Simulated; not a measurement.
# La4Co4Al2C2, PBE: a self-consistent calculation at fixed positions

Program: an electronic-structure code (development build), plane waves with its own PAW datasets. The cell is strained, with displaced atoms. It was generated, and needn't be a real material.

## Input

Lengths are in Å, energies in eV and positions fractional. Keys for the starting density, mixing and convergence are left out.

```yaml
crystal:
  lattice:
    - [2.198889, 3.172836, 4.583277]
    - [4.313055, -6.231489, -0.037824]
    - [2.228847, 3.137108, -4.573028]
  atoms:
    - { symbol: La, position: [0.420228, 0.246736, 0.058139] }
    - { symbol: La, position: [0.936427, 0.757405, 0.562907] }
    - { symbol: La, position: [0.059295, 0.241958, 0.441447] }
    - { symbol: La, position: [0.563277, 0.750976, 0.923227] }
    - { symbol: Co, position: [0.664371, 0.355354, 0.652679] }
    - { symbol: Co, position: [0.145917, 0.846197, 0.143054] }
    - { symbol: Co, position: [0.835108, 0.129506, 0.839568] }
    - { symbol: Co, position: [0.346125, 0.644054, 0.355252] }
    - { symbol: Al, position: [0.511166, 0.006871, 0.496342] }
    - { symbol: Al, position: [0.008368, 0.503445, 0.016137] }
    - { symbol: C, position: [0.989568, 0.985917, 0.980169] }
    - { symbol: C, position: [0.499715, 0.491078, 0.503842] }
kpoints:
  mp_grid: { grid: [3, 3, 3], shift: [0.5, 0.0, 0.5] }
magnetization:
  spin_polarized: false
scf:
  occupations: { method: fermi_dirac }
  lower_state_search: "off"
hamiltonian:
  pseudopotentials: { kind: paw }
  xc: pbe
basis:
  ecutwfc: 420
```

## Result

- Free energy: -47085.3030 eV per cell, -3923.7752 eV per atom (its zero depends on the PAW datasets)
- Energy extrapolated to zero smearing: -47085.1469 eV per cell
- Valence electrons: 126
- k-points at the start of the run: 14
- Spin: not polarised

Electrons near each atom are the smooth valence density's integral over a sphere (radii in Å: La 1.40, Co 1.39, Al 1.40, C 1.06). The spheres may overlap, only waves up to 11 Å⁻¹ are summed, and the values aren't ionic charges.

| Atom | Electrons |
|---|---|
| La 1 | 8.18 |
| La 2 | 8.21 |
| La 3 | 8.17 |
| La 4 | 8.20 |
| Co 5 | 16.96 |
| Co 6 | 16.90 |
| Co 7 | 17.01 |
| Co 8 | 16.85 |
| Al 9 | 2.18 |
| Al 10 | 2.15 |
| C 11 | 3.80 |
| C 12 | 3.73 |

Long-wave Fourier components of the smooth valence density, as its integral over the cell times exp(-iG·r), in electrons:

| h k l | d, Å | Re | Im |
|---|---|---|---|
| 0 1 0 | 7.110 | 1.47 | 1.60 |
| 0 0 1 | 5.678 | -0.84 | 2.78 |
| 1 0 0 | 5.673 | 1.01 | 1.33 |
| 1 -1 0 | 5.192 | -3.15 | 0.71 |
| 0 1 -1 | 5.154 | -1.95 | -0.52 |
| 1 0 -1 | 4.578 | 50.6 | -0.48 |
| 0 1 1 | 3.954 | 50.5 | 3.73 |
| 1 1 0 | 3.934 | 50.7 | 3.48 |
| 1 -1 -1 | 3.866 | 1.65 | -1.89 |
| 1 1 -1 | 3.832 | -1.93 | 1.47 |
| 1 -1 1 | 3.798 | -0.29 | -1.91 |
| 1 0 1 | 3.616 | -33.0 | -1.44 |
| 0 2 0 | 3.555 | -25.5 | -0.41 |
| 1 -2 0 | 3.478 | 0.90 | 1.61 |

This state isn't known to be the ground state.
